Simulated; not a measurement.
# SrF6GeTe, PBE: a self-consistent calculation at fixed positions

Program: an electronic-structure code (development build), plane waves with its own PAW datasets. The cell is a known structure type with other elements put in, then strained and with its atoms displaced. It was generated, and needn't be a real material.

## Input

Lengths are in Å, energies in eV and positions fractional. Keys for the starting density, mixing and convergence are left out.

```yaml
crystal:
  lattice:
    - [2.624855, 4.611923, -0.06729]
    - [-2.62117, 4.609796, 0.052579]
    - [-0.127874, -0.009061, 5.690119]
  atoms:
    - { symbol: Sr, position: [0.985724, 0.027156, 0.007965] }
    - { symbol: F, position: [0.361807, 0.625673, 0.294187] }
    - { symbol: F, position: [0.987881, 0.38486, 0.317526] }
    - { symbol: F, position: [0.658086, 0.965667, 0.29824] }
    - { symbol: F, position: [0.952839, 0.648876, 0.68008] }
    - { symbol: F, position: [0.624821, 0.355978, 0.708952] }
    - { symbol: F, position: [0.396721, 0.975364, 0.631507] }
    - { symbol: Ge, position: [0.628568, 0.70346, 0.501406] }
    - { symbol: Te, position: [0.337272, 0.329609, 0.539701] }
kpoints:
  mp_grid: { grid: [4, 4, 3], shift: [0.5, 0.0, 0.5] }
magnetization:
  spin_polarized: false
scf:
  occupations: { method: fermi_dirac }
  lower_state_search: "off"
hamiltonian:
  pseudopotentials: { kind: paw }
  xc: pbe
basis:
  ecutwfc: 420
```

## Result

- Free energy: -19661.1012 eV per cell, -2184.5668 eV per atom (its zero depends on the PAW datasets)
- Energy extrapolated to zero smearing: -19661.0871 eV per cell
- Valence electrons: 82
- k-points at the start of the run: 24
- Spin: not polarised

Electrons near each atom are the smooth valence density's integral over a sphere (radii in Å: Sr 1.40, F 0.96, Ge 1.40, Te 1.40). The spheres may overlap, only waves up to 11 Å⁻¹ are summed, and the values aren't ionic charges.

| Atom | Electrons |
|---|---|
| Sr 1 | 7.96 |
| F 2 | 6.77 |
| F 3 | 6.76 |
| F 4 | 6.77 |
| F 5 | 6.81 |
| F 6 | 6.87 |
| F 7 | 7.13 |
| Ge 8 | 15.25 |
| Te 9 | 15.09 |

Long-wave Fourier components of the smooth valence density, as its integral over the cell times exp(-iG·r), in electrons:

| h k l | d, Å | Re | Im |
|---|---|---|---|
| 0 0 1 | 5.686 | -32.8 | 1.37 |
| 1 1 0 | 4.611 | -10.9 | 0.55 |
| 1 0 0 | 4.559 | -12.3 | 1.92 |
| 0 1 0 | 4.556 | -7.33 | 1.74 |
| 1 0 -1 | 3.630 | 19.6 | 4.36 |
| 0 1 1 | 3.623 | 16.8 | -4.89 |
| 1 1 -1 | 3.587 | 22.7 | 2.59 |
| 1 1 1 | 3.576 | 17.8 | 0.21 |
| 0 1 -1 | 3.491 | 9.61 | -1.80 |
| 1 0 1 | 3.488 | 19.2 | -0.88 |
| 0 0 2 | 2.843 | 0.39 | -6.78 |
| 2 1 0 | 2.652 | 5.73 | -1.06 |
| 1 2 0 | 2.651 | 7.64 | -4.94 |
| 1 -1 0 | 2.621 | 7.28 | 5.25 |

This state isn't known to be the ground state.
